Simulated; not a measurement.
# F2In2O6, PBE: a self-consistent calculation at fixed positions

Program: an electronic-structure code (development build), plane waves with its own PAW datasets. The cell is a known structure type with other elements put in, then strained and with its atoms displaced. It was generated, and needn't be a real material.

## Input

Lengths are in Å, energies in eV and positions fractional. Keys for the starting density, mixing and convergence are left out.

```yaml
crystal:
  lattice:
    - [5.5603, 0.012615, 0.274715]
    - [2.768207, -5.427897, 0.053362]
    - [-0.272015, -0.087852, -5.62662]
  atoms:
    - { symbol: F, position: [0.330853, 0.350406, 0.99865] }
    - { symbol: F, position: [0.675134, 0.65536, 0.99775] }
    - { symbol: In, position: [0.187216, 0.624144, 0.497054] }
    - { symbol: In, position: [0.807898, 0.378088, 0.497248] }
    - { symbol: O, position: [0.504244, 0.493576, 0.748511] }
    - { symbol: O, position: [0.996419, 0.503609, 0.250359] }
    - { symbol: O, position: [0.503945, 0.497424, 0.250281] }
    - { symbol: O, position: [0.995409, 0.502525, 0.750101] }
    - { symbol: O, position: [0.009199, 0.995083, 0.499721] }
    - { symbol: O, position: [0.508051, 0.997339, 0.999644] }
kpoints:
  mp_grid: { grid: [4, 4, 3], shift: [0.0, 0.0, 0.5] }
magnetization:
  spin_polarized: false
scf:
  occupations: { method: cold, width: 0.2241 }
  lower_state_search: "off"
hamiltonian:
  pseudopotentials: { kind: paw }
  xc: pbe
basis:
  ecutwfc: 420
```

## Result

- Free energy: -16192.5703 eV per cell, -1619.2570 eV per atom (its zero depends on the PAW datasets)
- Energy extrapolated to zero smearing: -16192.5723 eV per cell
- Valence electrons: 76
- k-points at the start of the run: 26
- Spin: not polarised

Electrons near each atom are the smooth valence density's integral over a sphere (radii in Å: F 0.96, In 1.40, O 0.95). The spheres may overlap, only waves up to 11 Å⁻¹ are summed, and the values aren't ionic charges.

| Atom | Electrons |
|---|---|
| F 1 | 6.36 |
| F 2 | 6.36 |
| In 3 | 11.90 |
| In 4 | 11.92 |
| O 5 | 5.44 |
| O 6 | 5.45 |
| O 7 | 5.47 |
| O 8 | 5.43 |
| O 9 | 5.53 |
| O 10 | 5.09 |

Long-wave Fourier components of the smooth valence density, as its integral over the cell times exp(-iG·r), in electrons:

| h k l | d, Å | Re | Im |
|---|---|---|---|
| 0 0 1 | 5.604 | -8.45 | -0.23 |
| 0 1 0 | 5.432 | -33.3 | 0.39 |
| 1 0 0 | 4.940 | 1.78 | 0.71 |
| 1 1 0 | 4.931 | 2.28 | 0.27 |
| 0 1 1 | 3.962 | 6.22 | 0.12 |
| 1 0 -1 | 3.906 | -22.0 | 0.73 |
| 1 1 -1 | 3.844 | -22.1 | 0.63 |
| 0 1 -1 | 3.842 | 5.82 | -0.23 |
| 1 1 1 | 3.575 | -21.4 | 0.23 |
| 1 0 1 | 3.533 | -21.2 | 0.32 |
| 1 -1 0 | 3.034 | -3.18 | -1.30 |
| 1 2 0 | 3.028 | -3.31 | -0.88 |
| 0 0 2 | 2.802 | 15.7 | 0.73 |
| 2 1 0 | 2.770 | 15.4 | -0.97 |

This state isn't known to be the ground state.
